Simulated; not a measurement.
# Mn4O8H4, a composed functional: a self-consistent calculation at fixed positions

Program: an electronic-structure code (development build), plane waves with its own PAW datasets. The cell is a slab in vacuum. It was generated, and needn't be a real material.

## Input

Lengths are in Å, energies in eV and positions fractional. Keys for the starting density, mixing and convergence are left out.

```yaml
crystal:
  lattice:
    - [7.724874, 0.0, 0.0]
    - [1.930033, -7.367805, 0.0]
    - [0.0, 0.0, 18.8197159]
  atoms:
    - { symbol: Mn, position: [0.667493, 0.66433, 0.46332395] }
    - { symbol: Mn, position: [0.169338, 0.674039, 0.45715895] }
    - { symbol: Mn, position: [0.182897, 0.176121, 0.451654] }
    - { symbol: Mn, position: [0.680347, 0.178757, 0.46431128] }
    - { symbol: O, position: [0.55216, 0.813082, 0.54769312] }
    - { symbol: O, position: [0.816828, 0.059906, 0.54494231] }
    - { symbol: O, position: [0.903765, 0.654548, 0.51092033] }
    - { symbol: O, position: [0.661583, 0.397472, 0.51456284] }
    - { symbol: O, position: [0.06972, 0.31189, 0.54263043] }
    - { symbol: O, position: [0.319219, 0.558882, 0.548346] }
    - { symbol: O, position: [0.417515, 0.152349, 0.50947914] }
    - { symbol: O, position: [0.158677, 0.90606, 0.5136706] }
    - { symbol: H, position: [0.00796, 0.447158, 0.53336136] }
    - { symbol: H, position: [0.445962, 0.504547, 0.53204953] }
    - { symbol: H, position: [0.460304, 0.032898, 0.52896315] }
    - { symbol: H, position: [0.029784, 0.962369, 0.52819971] }
kpoints:
  mp_grid: { grid: [3, 3, 1], shift: [0.0, 0.0, 0.0] }
magnetization:
  spin_polarized: false
scf:
  occupations: { method: fermi_dirac }
  lower_state_search: "off"
hamiltonian:
  pseudopotentials: { kind: paw }
  xc: { exchange: { slater: 0.69, rpbe: 0.31 }, correlation: lyp }
efield:
  axis: 3
  dipole_correction: true
basis:
  ecutwfc: 420
```

## Result

- Free energy: -19842.3331 eV per cell, -1240.1458 eV per atom (its zero depends on the PAW datasets)
- Energy extrapolated to zero smearing: -19841.7085 eV per cell
- Valence electrons: 112
- k-points at the start of the run: 5
- Spin: not polarised

Electrons near each atom are the smooth valence density's integral over a sphere (radii in Å: Mn 1.40, O 0.95, H 0.66). The spheres may overlap, only waves up to 11 Å⁻¹ are summed, and the values aren't ionic charges.

| Atom | Electrons |
|---|---|
| Mn 1 | 14.07 |
| Mn 2 | 13.94 |
| Mn 3 | 13.94 |
| Mn 4 | 14.36 |
| O 5 | 5.27 |
| O 6 | 5.30 |
| O 7 | 5.34 |
| O 8 | 5.39 |
| O 9 | 5.53 |
| O 10 | 5.54 |
| O 11 | 5.67 |
| O 12 | 5.60 |
| H 13 | 0.90 |
| H 14 | 0.96 |
| H 15 | 1.07 |
| H 16 | 0.93 |

Long-wave Fourier components of the smooth valence density, as its integral over the cell times exp(-iG·r), in electrons:

| h k l | d, Å | Re | Im |
|---|---|---|---|
| 0 0 1 | 18.820 | -108 | -5.30 |
| 0 0 2 | 9.410 | 95.6 | 9.73 |
| 1 0 0 | 7.473 | -0.73 | -1.00 |
| 0 1 0 | 7.368 | -1.02 | -1.15 |
| 1 0 1 | 6.945 | -0.35 | -0.30 |
| 1 0 -1 | 6.945 | 2.00 | 1.45 |
| 0 1 1 | 6.861 | 0.37 | 1.08 |
| 0 1 -1 | 6.861 | 1.62 | 1.08 |
| 0 0 3 | 6.273 | -77.7 | -12.8 |
| 1 1 0 | 6.072 | 1.09 | -0.54 |
| 1 0 2 | 5.852 | 0.97 | 2.12 |
| 1 0 -2 | 5.852 | -3.10 | -0.91 |
| 0 1 2 | 5.801 | 0.15 | -0.90 |
| 0 1 -2 | 5.801 | -1.99 | -0.84 |

This state isn't known to be the ground state.
